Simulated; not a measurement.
# Mo2Rb4O8, r2SCAN: a self-consistent calculation at fixed positions

Program: an electronic-structure code (development build), plane waves with its own PAW datasets. The cell is a slab in vacuum. It was generated, and needn't be a real material.

## Input

Lengths are in Å, energies in eV and positions fractional. Keys for the starting density, mixing and convergence are left out.

```yaml
crystal:
  lattice:
    - [7.936933, 0.0, 0.0]
    - [2.80814, -6.649658, 0.0]
    - [0.0, 0.0, 16.949104]
  atoms:
    - { symbol: Mo, position: [0.840521, 0.152084, 0.142201] }
    - { symbol: Mo, position: [0.240375, 0.617983, 0.026038] }
    - { symbol: Rb, position: [0.881079, 0.683569, 0.25292] }
    - { symbol: Rb, position: [0.35727, 0.626562, 0.242879] }
    - { symbol: O, position: [0.717898, 0.404147, 0.19628] }
    - { symbol: O, position: [0.524026, 0.908943, 0.299411] }
    - { symbol: O, position: [0.698659, 0.014745, 0.110893] }
    - { symbol: O, position: [0.381661, 0.75429, 0.054505] }
    - { symbol: Rb, position: [0.745356, 0.649655, 0.032903] }
    - { symbol: Rb, position: [0.335453, 0.119022, 0.133263] }
    - { symbol: O, position: [0.02484, 0.991259, 0.205874] }
    - { symbol: O, position: [0.131731, 0.559758, 0.117279] }
    - { symbol: O, position: [0.213841, 0.329317, 0.286379] }
    - { symbol: O, position: [0.951076, 0.209971, 0.051295] }
kpoints:
  mp_grid: { grid: [3, 3, 1], shift: [0.0, 0.0, 0.0] }
magnetization:
  spin_polarized: false
scf:
  occupations: { method: fermi_dirac }
  lower_state_search: "off"
hamiltonian:
  pseudopotentials: { kind: paw }
  xc: r2scan
basis:
  ecutwfc: 500
```

## Result

- Free energy: -27588.2788 eV per cell, -1970.5913 eV per atom (its zero depends on the PAW datasets)
- Energy extrapolated to zero smearing: -27587.9460 eV per cell
- Valence electrons: 112
- k-points at the start of the run: 5
- Spin: not polarised

Electrons near each atom are the smooth valence density's integral over a sphere (radii in Å: Mo 1.40, Rb 1.40, O 0.95). The spheres may overlap, only waves up to 11 Å⁻¹ are summed, and the values aren't ionic charges.

| Atom | Electrons |
|---|---|
| Mo 1 | 13.41 |
| Mo 2 | 12.81 |
| Rb 3 | 7.46 |
| Rb 4 | 7.46 |
| O 5 | 5.59 |
| O 6 | 5.25 |
| O 7 | 5.67 |
| O 8 | 5.62 |
| Rb 9 | 7.46 |
| Rb 10 | 7.47 |
| O 11 | 5.64 |
| O 12 | 5.54 |
| O 13 | 5.25 |
| O 14 | 5.59 |

Long-wave Fourier components of the smooth valence density, as its integral over the cell times exp(-iG·r), in electrons:

| h k l | d, Å | Re | Im |
|---|---|---|---|
| 0 0 1 | 16.949 | 57.1 | -73.4 |
| 0 0 2 | 8.475 | -8.95 | -47.7 |
| 1 0 0 | 7.312 | 7.54 | -2.52 |
| 1 0 1 | 6.714 | 8.77 | -6.05 |
| 1 0 -1 | 6.714 | 5.59 | 3.98 |
| 0 1 0 | 6.650 | -3.53 | 7.66 |
| 1 1 0 | 6.285 | 9.57 | 2.97 |
| 0 1 1 | 6.190 | -4.28 | 2.17 |
| 0 1 -1 | 6.190 | -3.35 | 7.19 |
| 1 1 1 | 5.893 | 16.7 | -1.41 |
| 1 1 -1 | 5.893 | 12.5 | 5.43 |
| 0 0 3 | 5.650 | -1.40 | -9.36 |
| 1 0 2 | 5.536 | 6.01 | -14.9 |
| 1 0 -2 | 5.536 | -6.99 | 4.17 |

This state isn't known to be the ground state.
